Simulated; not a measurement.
# Ga4YLiIr, a composed functional +U: a self-consistent calculation at fixed positions

Program: an electronic-structure code (development build), plane waves with its own PAW datasets. The cell is a crystal's, with a point defect. It was generated, and needn't be a real material.

## Input

Lengths are in Å, energies in eV and positions fractional. Keys for the starting density, mixing and convergence are left out.

```yaml
crystal:
  lattice:
    - [4.524208, 0.01614, 0.087901]
    - [-2.248126, 3.983875, -0.113633]
    - [0.139924, -0.128083, 7.445801]
  atoms:
    - { symbol: Ga, position: [0.656684, 0.339053, 0.226302] }
    - { symbol: Ga, position: [0.670421, 0.308209, 0.757102] }
    - { symbol: Ga, position: [0.34711, 0.675114, 0.309197] }
    - { symbol: Ga, position: [0.340894, 0.67172, 0.692527] }
    - { symbol: "Y", position: [0.985248, 0.987097, 0.009045] }
    - { symbol: Li, position: [0.006458, 0.016485, 0.503619] }
    - { symbol: Ir, position: [0.540985, 0.378506, 0.513872] }
kpoints:
  mp_grid: { grid: [5, 5, 3], shift: [0.5, 0.5, 0.5] }
magnetization:
  spin_polarized: false
scf:
  occupations: { method: gaussian, width: 0.0276 }
  lower_state_search: "off"
hamiltonian:
  pseudopotentials: { kind: paw }
  xc: { exchange: { slater: 0.47, rpw86: 0.53 }, correlation: pbe }
  hubbard:
    projectors: all-electron-ortho-atomic
    sites: [{ species: "Y", l: d, u_eff: 7.15 }]
basis:
  ecutwfc: 420
```

## Result

- Free energy: -30791.8732 eV per cell, -4398.8390 eV per atom (its zero depends on the PAW datasets)
- Energy extrapolated to zero smearing: -30791.8727 eV per cell
- Valence electrons: 83
- k-points at the start of the run: 38
- Spin: not polarised

Electrons near each atom are the smooth valence density's integral over a sphere (radii in Å: Ga 1.40, Y 1.40, Li 1.40, Ir 1.40). The spheres may overlap, only waves up to 11 Å⁻¹ are summed, and the values aren't ionic charges.

| Atom | Electrons |
|---|---|
| Ga 1 | 12.48 |
| Ga 2 | 12.93 |
| Ga 3 | 12.03 |
| Ga 4 | 12.22 |
| Y 5 | 8.50 |
| Li 6 | 3.27 |
| Ir 7 | 16.72 |

Eigenvalues of the Hubbard occupation matrices (for one spin):

- Y 5 4d: 0.06 0.11 0.13 0.13 0.20

Long-wave Fourier components of the smooth valence density, as its integral over the cell times exp(-iG·r), in electrons:

| h k l | d, Å | Re | Im |
|---|---|---|---|
| 0 0 1 | 7.438 | -15.3 | 1.05 |
| 0 1 0 | 3.990 | -19.2 | -8.51 |
| 1 0 0 | 3.948 | -25.6 | 4.25 |
| 1 -1 0 | 3.921 | -5.69 | -9.56 |
| 0 0 2 | 3.719 | -14.6 | -4.87 |
| 0 1 -1 | 3.568 | 12.9 | 0.30 |
| 1 -1 1 | 3.543 | -0.23 | -0.37 |
| 1 0 1 | 3.511 | 17.3 | 4.93 |
| 0 1 1 | 3.466 | 16.0 | 1.14 |
| 1 0 -1 | 3.464 | 18.1 | 5.51 |
| 1 -1 -1 | 3.398 | 0.68 | 3.98 |
| 0 1 -2 | 2.769 | 16.0 | -4.14 |
| 1 -1 2 | 2.769 | 23.1 | -5.65 |
| 1 0 2 | 2.729 | 15.3 | 0.61 |

This state isn't known to be the ground state.
